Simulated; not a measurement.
# AgYb, a composed functional +U: a self-consistent calculation at fixed positions

Program: an electronic-structure code (development build), plane waves with its own PAW datasets. The cell is a known structure type with other elements put in, at an estimated volume. It was generated, and needn't be a real material.

## Input

Lengths are in Å, energies in eV and positions fractional. Keys for the starting density, mixing and convergence are left out.

```yaml
crystal:
  lattice:
    - [3.47474, 0.0, 0.0]
    - [0.0, 3.47474, 0.0]
    - [0.0, 0.0, 3.47474]
  atoms:
    - { symbol: Ag, position: [0.0, 0.0, 0.0] }
    - { symbol: Yb, position: [0.5, 0.5, 0.5] }
kpoints:
  mp_grid: { grid: [5, 5, 5], shift: [0.5, 0.5, 0.5] }
magnetization:
  spin_polarized: false
scf:
  occupations: { method: gaussian, width: 0.0192 }
hamiltonian:
  pseudopotentials: { kind: paw }
  xc: { exchange: { rpbe: 0.39, pbe: 0.61 }, correlation: vwn5 }
  hubbard:
    projectors: all-electron-ortho-atomic
    sites: [{ species: Ag, l: d, u_eff: 7.53 }]
basis:
  ecutwfc: 420
```

## Result

- Free energy: -21529.3363 eV per cell, -10764.6681 eV per atom (its zero depends on the PAW datasets)
- Energy extrapolated to zero smearing: -21529.3361 eV per cell
- Valence electrons: 43
- k-points at the start of the run: 10
- Spin: not polarised

Electrons near each atom are the smooth valence density's integral over a sphere (radii in Å: Ag 1.40, Yb 1.40). The spheres may overlap, only waves up to 11 Å⁻¹ are summed, and the values aren't ionic charges.

| Atom | Electrons |
|---|---|
| Ag 1 | 18.33 |
| Yb 2 | 22.19 |

Eigenvalues of the Hubbard occupation matrices (for one spin):

- Ag 1 4d: 0.98 0.98 0.98 0.98 0.98

Long-wave Fourier components of the smooth valence density, as its integral over the cell times exp(-iG·r), in electrons:

| h k l | d, Å | Re | Im |
|---|---|---|---|
| 0 0 1 | 3.475 | -3.82 | 0.00 |
| 0 1 0 | 3.475 | -3.82 | 0.00 |
| 1 0 0 | 3.475 | -3.82 | 0.00 |
| 0 1 1 | 2.457 | 25.1 | 0.00 |
| 0 1 -1 | 2.457 | 25.1 | 0.00 |
| 1 0 1 | 2.457 | 25.1 | 0.00 |
| 1 0 -1 | 2.457 | 25.1 | 0.00 |
| 1 1 0 | 2.457 | 25.1 | 0.00 |
| 1 -1 0 | 2.457 | 25.1 | 0.00 |
| 1 1 1 | 2.006 | -3.71 | 0.00 |
| 1 1 -1 | 2.006 | -3.71 | 0.00 |
| 1 -1 1 | 2.006 | -3.71 | 0.00 |
| 1 -1 -1 | 2.006 | -3.71 | 0.00 |
| 0 0 2 | 1.737 | 16.8 | 0.00 |

This state isn't known to be the ground state.
